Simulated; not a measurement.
# ZnI2, HSE06: a self-consistent calculation at fixed positions

Program: an electronic-structure code (development build), plane waves with its own PAW datasets. The cell matches entry 9009137 of the Crystallography Open Database, at 1.016 times its volume per atom.

## Input

Lengths are in Å, energies in eV and positions fractional. Keys for the starting density, mixing and convergence are left out.

```yaml
crystal:
  lattice:
    - [4.272818, 0.0, 0.0]
    - [-2.136409, 3.700371, 0.0]
    - [-2.136409, 1.233457, 7.205148]
  atoms:
    - { symbol: Zn, position: [0.0, 0.0, 0.0] }
    - { symbol: I, position: [0.25, 0.75, 0.75] }
    - { symbol: I, position: [0.75, 0.25, 0.25] }
kpoints:
  mp_grid: { grid: [3, 3, 2], shift: [0, 0, 0] }
magnetization:
  spin_polarized: false
scf:
  occupations: { method: fermi_dirac }
hamiltonian:
  pseudopotentials: { kind: paw }
  xc: hse06
basis:
  ecutwfc: 420
```

## Result

The hybrid ran on the mesh above. Its free energy and density were then corrected to a 5×5×3 mesh, by adding the change that a PBE run showed between the two meshes.

- Free energy: -18355.4361 eV per cell, -6118.4787 eV per atom (its zero depends on the PAW datasets)
- Valence electrons: 46
- k-points at the start of the run: 8
- Spin: not polarised

Electrons near each atom are the smooth valence density's integral over a sphere (radii in Å: Zn 1.40, I 1.40). The spheres may overlap, only waves up to 11 Å⁻¹ are summed, and the values aren't ionic charges.

| Atom | Electrons |
|---|---|
| Zn 1 | 10.65 |
| I 2 | 15.04 |
| I 3 | 15.04 |

Long-wave Fourier components of the smooth valence density, as the integral over the cell of the density times exp(-iG·r), in electrons:

| h k l | d, Å | Re | Im |
|---|---|---|---|
| 0 0 1 | 7.205 | 11.0 | 0.00 |
| 0 1 0 | 3.647 | 9.11 | 0.00 |
| 1 0 0 | 3.647 | 9.11 | 0.00 |
| 1 -1 -1 | 3.647 | 9.11 | 0.00 |
| 0 0 2 | 3.603 | -14.2 | 0.00 |
| 0 1 1 | 3.501 | -13.8 | 0.00 |
| 1 0 -1 | 3.501 | -13.8 | 0.00 |
| 1 -1 0 | 3.501 | -13.8 | 0.00 |
| 0 1 -1 | 3.053 | 28.9 | 0.00 |
| 1 0 1 | 3.053 | 28.9 | 0.00 |
| 1 -1 -2 | 3.053 | 28.9 | 0.00 |
| 0 1 2 | 2.811 | 7.98 | 0.00 |
| 1 0 -2 | 2.811 | 7.98 | 0.00 |
| 1 -1 1 | 2.811 | 7.98 | 0.00 |

This state isn't known to be the ground state.
